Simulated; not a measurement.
# V2Zr2, PBE: a self-consistent calculation at fixed positions

Program: an electronic-structure code (development build), plane waves with its own PAW datasets. The cell is a known structure type with other elements put in, then strained and with its atoms displaced. It was generated, and needn't be a real material.

## Input

Lengths are in Å, energies in eV and positions fractional. Keys for the starting density, mixing and convergence are left out.

```yaml
crystal:
  lattice:
    - [-0.006942, 3.264139, 3.215733]
    - [3.158955, 0.039515, 3.169276]
    - [3.216463, 3.27519, -0.017992]
  atoms:
    - { symbol: V, position: [0.494865, 0.492277, 0.523186] }
    - { symbol: V, position: [0.759587, 0.74431, 0.742707] }
    - { symbol: Zr, position: [0.98832, 0.004134, 0.000489] }
    - { symbol: Zr, position: [0.253336, 0.259442, 0.236779] }
kpoints:
  mp_grid: { grid: [5, 5, 5], shift: [0.5, 0.0, 0.0] }
magnetization:
  spin_polarized: false
scf:
  occupations: { method: fermi_dirac }
  lower_state_search: "off"
hamiltonian:
  pseudopotentials: { kind: paw }
  xc: pbe
basis:
  ecutwfc: 420
```

## Result

- Free energy: -14191.2754 eV per cell, -3547.8188 eV per atom (its zero depends on the PAW datasets)
- Energy extrapolated to zero smearing: -14191.1625 eV per cell
- Valence electrons: 50
- k-points at the start of the run: 63
- Spin: not polarised

Electrons near each atom are the smooth valence density's integral over a sphere (radii in Å: V 1.40, Zr 1.40). The spheres may overlap, only waves up to 11 Å⁻¹ are summed, and the values aren't ionic charges.

| Atom | Electrons |
|---|---|
| V 1 | 12.31 |
| V 2 | 12.31 |
| Zr 3 | 10.49 |
| Zr 4 | 10.48 |

Long-wave Fourier components of the smooth valence density, as its integral over the cell times exp(-iG·r), in electrons:

| h k l | d, Å | Re | Im |
|---|---|---|---|
| 0 0 1 | 3.745 | -1.87 | 3.57 |
| 1 0 0 | 3.728 | -1.75 | 2.38 |
| 1 1 1 | 3.716 | -1.96 | -1.19 |
| 0 1 0 | 3.656 | -2.95 | 1.53 |
| 1 0 1 | 3.249 | -0.06 | -0.83 |
| 1 1 0 | 3.201 | -0.01 | 1.76 |
| 0 1 1 | 3.190 | -0.01 | -1.92 |
| 1 1 2 | 2.295 | 21.1 | -0.42 |
| 2 1 1 | 2.291 | 21.2 | -0.07 |
| 1 0 -1 | 2.283 | 21.0 | 0.36 |
| 0 1 -1 | 2.270 | 20.8 | 0.54 |
| 1 -1 0 | 2.259 | 20.8 | -0.18 |
| 1 2 1 | 2.237 | 20.6 | 0.11 |
| 2 1 2 | 1.963 | -2.25 | 3.81 |

This state isn't known to be the ground state.
